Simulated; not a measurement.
# PdK2Cl6, PBE: a self-consistent calculation at fixed positions

Program: an electronic-structure code (development build), plane waves with its own PAW datasets. The cell is strained, with displaced atoms. It was generated, and needn't be a real material.

## Input

Lengths are in Å, energies in eV and positions fractional. Keys for the starting density, mixing and convergence are left out.

```yaml
crystal:
  lattice:
    - [-0.119637, 4.915131, 4.838623]
    - [4.981867, -0.130374, 4.849359]
    - [4.997914, 4.941914, -0.14642]
  atoms:
    - { symbol: Pd, position: [0.997018, 0.010545, 0.994033] }
    - { symbol: K, position: [0.260585, 0.250675, 0.239444] }
    - { symbol: K, position: [0.753979, 0.757854, 0.740396] }
    - { symbol: Cl, position: [0.770272, 0.224215, 0.244633] }
    - { symbol: Cl, position: [0.249626, 0.776414, 0.218494] }
    - { symbol: Cl, position: [0.239673, 0.771326, 0.760303] }
    - { symbol: Cl, position: [0.768019, 0.225221, 0.766235] }
    - { symbol: Cl, position: [0.232108, 0.232347, 0.760892] }
    - { symbol: Cl, position: [0.767761, 0.780475, 0.240264] }
kpoints:
  mp_grid: { grid: [3, 3, 3], shift: [0.0, 0.5, 0.5] }
magnetization:
  spin_polarized: false
scf:
  occupations: { method: gaussian, width: 0.1562 }
  lower_state_search: "off"
hamiltonian:
  pseudopotentials: { kind: paw }
  xc: pbe
basis:
  ecutwfc: 420
```

## Result

- Free energy: -16535.7108 eV per cell, -1837.3012 eV per atom (its zero depends on the PAW datasets)
- Energy extrapolated to zero smearing: -16535.7108 eV per cell
- Valence electrons: 78
- k-points at the start of the run: 14
- Spin: not polarised

Electrons near each atom are the smooth valence density's integral over a sphere (radii in Å: Pd 1.40, K 1.40, Cl 1.28). The spheres may overlap, only waves up to 11 Å⁻¹ are summed, and the values aren't ionic charges.

| Atom | Electrons |
|---|---|
| Pd 1 | 17.55 |
| K 2 | 7.78 |
| K 3 | 7.78 |
| Cl 4 | 6.18 |
| Cl 5 | 6.17 |
| Cl 6 | 6.16 |
| Cl 7 | 6.22 |
| Cl 8 | 6.24 |
| Cl 9 | 6.24 |

Long-wave Fourier components of the smooth valence density, as the integral over the cell of the density times exp(-iG·r), in electrons:

| h k l | d, Å | Re | Im |
|---|---|---|---|
| 0 0 1 | 5.831 | 18.8 | 0.65 |
| 0 1 0 | 5.804 | 21.3 | -1.07 |
| 1 0 0 | 5.785 | 18.4 | 0.21 |
| 1 1 1 | 5.604 | 19.4 | -0.31 |
| 0 1 1 | 5.047 | 12.2 | -0.94 |
| 1 0 1 | 4.991 | 12.2 | 0.14 |
| 1 1 0 | 4.914 | 12.2 | -0.13 |
| 1 -1 0 | 3.587 | 16.1 | 2.04 |
| 1 0 -1 | 3.571 | 15.7 | -2.28 |
| 0 1 -1 | 3.559 | 16.1 | -1.39 |
| 1 1 2 | 3.512 | 15.7 | 0.70 |
| 1 2 1 | 3.473 | 16.1 | -0.71 |
| 2 1 1 | 3.447 | 15.8 | -0.12 |
| 1 -1 -1 | 3.066 | 10.7 | 0.54 |

This state isn't known to be the ground state.
